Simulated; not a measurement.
# N2AuCa3GeY3, r2SCAN: a self-consistent calculation at fixed positions

Program: an electronic-structure code (development build), plane waves with its own PAW datasets. The cell is a stack of two films. It was generated, and needn't be a real material.

## Input

Lengths are in Å, energies in eV and positions fractional. Keys for the starting density, mixing and convergence are left out.

```yaml
crystal:
  lattice:
    - [4.86895, 0.008762, -0.006902]
    - [0.008762, 4.876322, 9.7e-05]
    - [-0.014489, 0.000203, 10.353274]
  atoms:
    - { symbol: "N", position: [0.576758, 0.34041, 0.343828] }
    - { symbol: Au, position: [0.117368, 0.828012, 0.111093] }
    - { symbol: Ca, position: [0.630833, 0.787336, 0.340904] }
    - { symbol: Ca, position: [0.57543, 0.278149, 0.154514] }
    - { symbol: Ca, position: [0.114027, 0.350485, 0.356803] }
    - { symbol: "N", position: [0.037416, 0.03603, 0.616475] }
    - { symbol: Ge, position: [0.456538, 0.502067, 0.85723] }
    - { symbol: "Y", position: [0.999025, 0.480718, 0.616968] }
    - { symbol: "Y", position: [0.984741, 0.98697, 0.879873] }
    - { symbol: "Y", position: [0.490172, 0.943267, 0.635933] }
kpoints:
  mp_grid: { grid: [4, 4, 2], shift: [0.0, 0.0, 0.0] }
magnetization:
  spin_polarized: false
scf:
  occupations: { method: fermi_dirac }
  lower_state_search: "off"
hamiltonian:
  pseudopotentials: { kind: paw }
  xc: r2scan
basis:
  ecutwfc: 500
```

## Result

- Free energy: -35284.2542 eV per cell, -3528.4254 eV per atom (its zero depends on the PAW datasets)
- Energy extrapolated to zero smearing: -35284.1534 eV per cell
- Valence electrons: 106
- k-points at the start of the run: 20
- Spin: not polarised

Electrons near each atom are the smooth valence density's integral over a sphere (radii in Å: N 1.02, Au 1.40, Ca 1.40, Ge 1.40, Y 1.40). The spheres may overlap, only waves up to 11 Å⁻¹ are summed, and the values aren't ionic charges.

| Atom | Electrons |
|---|---|
| N 1 | 4.87 |
| Au 2 | 17.86 |
| Ca 3 | 8.62 |
| Ca 4 | 8.80 |
| Ca 5 | 8.62 |
| N 6 | 4.79 |
| Ge 7 | 12.71 |
| Y 8 | 8.99 |
| Y 9 | 8.79 |
| Y 10 | 8.90 |

Long-wave Fourier components of the smooth valence density, as its integral over the cell times exp(-iG·r), in electrons:

| h k l | d, Å | Re | Im |
|---|---|---|---|
| 0 0 1 | 10.353 | 3.64 | -3.46 |
| 0 0 2 | 5.177 | -8.89 | -4.83 |
| 0 1 0 | 4.876 | 0.46 | 5.43 |
| 1 0 0 | 4.869 | 1.88 | -8.50 |
| 0 1 1 | 4.412 | 3.35 | 7.67 |
| 0 1 -1 | 4.411 | 4.06 | 8.87 |
| 1 0 -1 | 4.411 | -0.72 | -7.07 |
| 1 0 1 | 4.401 | 2.61 | -7.58 |
| 1 0 -2 | 3.552 | 17.5 | 11.1 |
| 0 1 2 | 3.550 | 12.3 | -13.4 |
| 0 1 -2 | 3.549 | -3.81 | 21.1 |
| 1 0 2 | 3.542 | 3.28 | -18.6 |
| 1 1 0 | 3.452 | 16.2 | 5.63 |
| 0 0 3 | 3.451 | 0.81 | 3.19 |

This state isn't known to be the ground state.
